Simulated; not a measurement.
# Na4MgSn, r2SCAN: a self-consistent calculation at fixed positions

Program: an electronic-structure code (development build), plane waves with its own PAW datasets. The cell is a known structure type with other elements put in, at an estimated volume. It was generated, and needn't be a real material.

## Input

Lengths are in Å, energies in eV and positions fractional. Keys for the starting density, mixing and convergence are left out.

```yaml
crystal:
  lattice:
    - [0.0, 3.877554, 3.877554]
    - [3.877554, 0.0, 3.877554]
    - [3.877554, 3.877554, 0.0]
  atoms:
    - { symbol: Na, position: [0.625, 0.625, 0.625] }
    - { symbol: Na, position: [0.125, 0.625, 0.625] }
    - { symbol: Na, position: [0.625, 0.625, 0.125] }
    - { symbol: Na, position: [0.625, 0.125, 0.625] }
    - { symbol: Mg, position: [0.0, 0.0, 0.0] }
    - { symbol: Sn, position: [0.25, 0.25, 0.25] }
kpoints:
  mp_grid: { grid: [4, 4, 4], shift: [0.0, 0.0, 0.0] }
magnetization:
  spin_polarized: false
scf:
  occupations: { method: fermi_dirac, width: 0.03 }
  lower_state_search: "off"
hamiltonian:
  pseudopotentials: { kind: paw }
  xc: r2scan
basis:
  ecutwfc: 500
```

## Result

- Free energy: -13917.4662 eV per cell, -2319.5777 eV per atom (its zero depends on the PAW datasets)
- Energy extrapolated to zero smearing: -13917.4631 eV per cell
- Valence electrons: 60
- k-points at the start of the run: 8
- Spin: not polarised

Electrons near each atom are the smooth valence density's integral over a sphere (radii in Å: Na 1.40, Mg 1.40, Sn 1.40). The spheres may overlap, only waves up to 11 Å⁻¹ are summed, and the values aren't ionic charges.

| Atom | Electrons |
|---|---|
| Na 1 | 8.50 |
| Na 2 | 8.50 |
| Na 3 | 8.50 |
| Na 4 | 8.50 |
| Mg 5 | 8.89 |
| Sn 6 | 12.29 |

Long-wave Fourier components of the smooth valence density, as its integral over the cell times exp(-iG·r), in electrons:

| h k l | d, Å | Re | Im |
|---|---|---|---|
| 0 1 0 | 4.477 | -2.43 | -0.04 |
| 1 0 0 | 4.477 | -2.43 | -0.04 |
| 1 1 1 | 4.477 | -2.43 | 0.04 |
| 0 0 1 | 4.477 | -2.43 | -0.04 |
| 1 1 0 | 3.878 | -2.08 | 0.00 |
| 0 1 1 | 3.878 | -2.08 | 0.00 |
| 1 0 1 | 3.878 | -2.08 | 0.00 |
| 0 1 -1 | 2.742 | 14.1 | 0.00 |
| 1 0 -1 | 2.742 | 14.1 | 0.00 |
| 1 2 1 | 2.742 | 14.1 | 0.00 |
| 1 -1 0 | 2.742 | 14.1 | 0.00 |
| 2 1 1 | 2.742 | 14.1 | 0.00 |
| 1 1 2 | 2.742 | 14.1 | 0.00 |
| 0 2 1 | 2.338 | 14.6 | 14.6 |

This state isn't known to be the ground state.
